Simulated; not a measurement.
# Ag3InO, r2SCAN: a self-consistent calculation at fixed positions

Program: an electronic-structure code (development build), plane waves with its own PAW datasets. The cell is a known structure type with other elements put in, then strained and with its atoms displaced. It was generated, and needn't be a real material.

## Input

Lengths are in Å, energies in eV and positions fractional. Keys for the starting density, mixing and convergence are left out.

```yaml
crystal:
  lattice:
    - [4.383382, 0.000808, 0.003297]
    - [0.000808, 4.389107, 0.002709]
    - [0.003297, 0.002709, 4.396886]
  atoms:
    - { symbol: Ag, position: [0.966087, 0.465449, 0.529406] }
    - { symbol: Ag, position: [0.487185, 0.976783, 0.516538] }
    - { symbol: Ag, position: [0.498501, 0.521302, 0.022267] }
    - { symbol: In, position: [0.024695, 0.006463, 0.023998] }
    - { symbol: O, position: [0.501739, 0.505813, 0.490348] }
kpoints:
  mp_grid: { grid: [4, 4, 4], shift: [0.0, 0.0, 0.5] }
magnetization:
  spin_polarized: false
scf:
  occupations: { method: fermi_dirac, width: 0.0175 }
  lower_state_search: "off"
hamiltonian:
  pseudopotentials: { kind: paw }
  xc: r2scan
basis:
  ecutwfc: 500
```

## Result

- Free energy: -28988.9670 eV per cell, -5797.7934 eV per atom (its zero depends on the PAW datasets)
- Energy extrapolated to zero smearing: -28988.9654 eV per cell
- Valence electrons: 76
- k-points at the start of the run: 32
- Spin: not polarised

Electrons near each atom are the smooth valence density's integral over a sphere (radii in Å: Ag 1.40, In 1.40, O 0.95). The spheres may overlap, only waves up to 11 Å⁻¹ are summed, and the values aren't ionic charges.

| Atom | Electrons |
|---|---|
| Ag 1 | 18.16 |
| Ag 2 | 18.16 |
| Ag 3 | 18.16 |
| In 4 | 11.42 |
| O 5 | 5.69 |

Long-wave Fourier components of the smooth valence density, as its integral over the cell times exp(-iG·r), in electrons:

| h k l | d, Å | Re | Im |
|---|---|---|---|
| 0 0 1 | 4.397 | -10.9 | 0.53 |
| 0 1 0 | 4.389 | -10.6 | 0.76 |
| 1 0 0 | 4.383 | -11.3 | 0.40 |
| 0 1 1 | 3.108 | -0.35 | 2.03 |
| 1 0 1 | 3.107 | -0.95 | -1.08 |
| 0 1 -1 | 3.104 | -1.42 | 2.25 |
| 1 1 0 | 3.102 | 0.60 | -11.6 |
| 1 0 -1 | 3.102 | 0.22 | -4.90 |
| 1 -1 0 | 3.101 | -0.82 | 2.00 |
| 1 1 1 | 2.537 | 34.3 | -1.08 |
| 1 -1 1 | 2.534 | 34.9 | -5.89 |
| 1 -1 -1 | 2.534 | 34.8 | 5.85 |
| 1 1 -1 | 2.532 | 32.8 | 10.2 |
| 0 0 2 | 2.198 | 35.7 | -9.21 |

This state isn't known to be the ground state.
